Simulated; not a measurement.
# CoS4Mo2, r2SCAN: a self-consistent calculation at fixed positions

Program: an electronic-structure code (development build), plane waves with its own PAW datasets. The cell matches entry 2106827 of the Crystallography Open Database, at 1.005 times its volume per atom.

## Input

Lengths are in Å, energies in eV and positions fractional. Keys for the starting density, mixing and convergence are left out.

```yaml
crystal:
  lattice:
    - [0.0, 3.282925, 0.0]
    - [3.70136, -1.641462, 5.171453]
    - [2.855974, 0.0, -5.171453]
  atoms:
    - { symbol: Co, position: [0.0, 0.0, 0.0] }
    - { symbol: S, position: [0.3622, 0.7244, 0.0228] }
    - { symbol: S, position: [0.6378, 0.2756, 0.9772] }
    - { symbol: S, position: [0.1045, 0.209, 0.4411] }
    - { symbol: S, position: [0.8955, 0.791, 0.5589] }
    - { symbol: Mo, position: [0.2569, 0.5138, 0.3095] }
    - { symbol: Mo, position: [0.7431, 0.4862, 0.6905] }
kpoints:
  mp_grid: { grid: [6, 3, 4], shift: [0.5, 0.5, 0.0] }
magnetization:
  spin_polarized: false
scf:
  occupations: { method: fermi_dirac, width: 0.0351 }
  lower_state_search: "off"
hamiltonian:
  pseudopotentials: { kind: paw }
  xc: r2scan
basis:
  ecutwfc: 500
```

## Result

- Free energy: -18694.6941 eV per cell, -2670.6706 eV per atom (its zero depends on the PAW datasets)
- Energy extrapolated to zero smearing: -18694.6853 eV per cell
- Valence electrons: 69
- k-points at the start of the run: 36
- Spin: not polarised

Electrons near each atom are the smooth valence density's integral over a sphere (radii in Å: Co 1.39, S 1.32, Mo 1.40). The spheres may overlap, only waves up to 11 Å⁻¹ are summed, and the values aren't ionic charges.

| Atom | Electrons |
|---|---|
| Co 1 | 16.69 |
| S 2 | 5.51 |
| S 3 | 5.51 |
| S 4 | 5.61 |
| S 5 | 5.61 |
| Mo 6 | 12.85 |
| Mo 7 | 12.85 |

Long-wave Fourier components of the smooth valence density, as its integral over the cell times exp(-iG·r), in electrons:

| h k l | d, Å | Re | Im |
|---|---|---|---|
| 0 1 0 | 5.740 | -6.79 | 0.00 |
| 0 0 1 | 5.332 | 7.43 | 0.00 |
| 0 1 -1 | 5.171 | 19.8 | 0.00 |
| 0 1 1 | 3.268 | 17.0 | 0.00 |
| 0 2 -1 | 3.157 | 10.1 | 0.00 |
| 1 0 0 | 3.156 | 13.0 | 0.00 |
| 1 -1 0 | 3.156 | 13.0 | 0.00 |
| 0 1 -2 | 2.952 | 19.7 | 0.00 |
| 0 2 0 | 2.870 | 18.0 | 0.00 |
| 1 0 -1 | 2.869 | 21.1 | 0.00 |
| 1 -1 1 | 2.869 | 21.2 | 0.00 |
| 0 0 2 | 2.666 | 9.10 | 0.00 |
| 0 2 -2 | 2.586 | -6.04 | 0.00 |
| 1 0 1 | 2.585 | -6.79 | 0.00 |

This state isn't known to be the ground state.
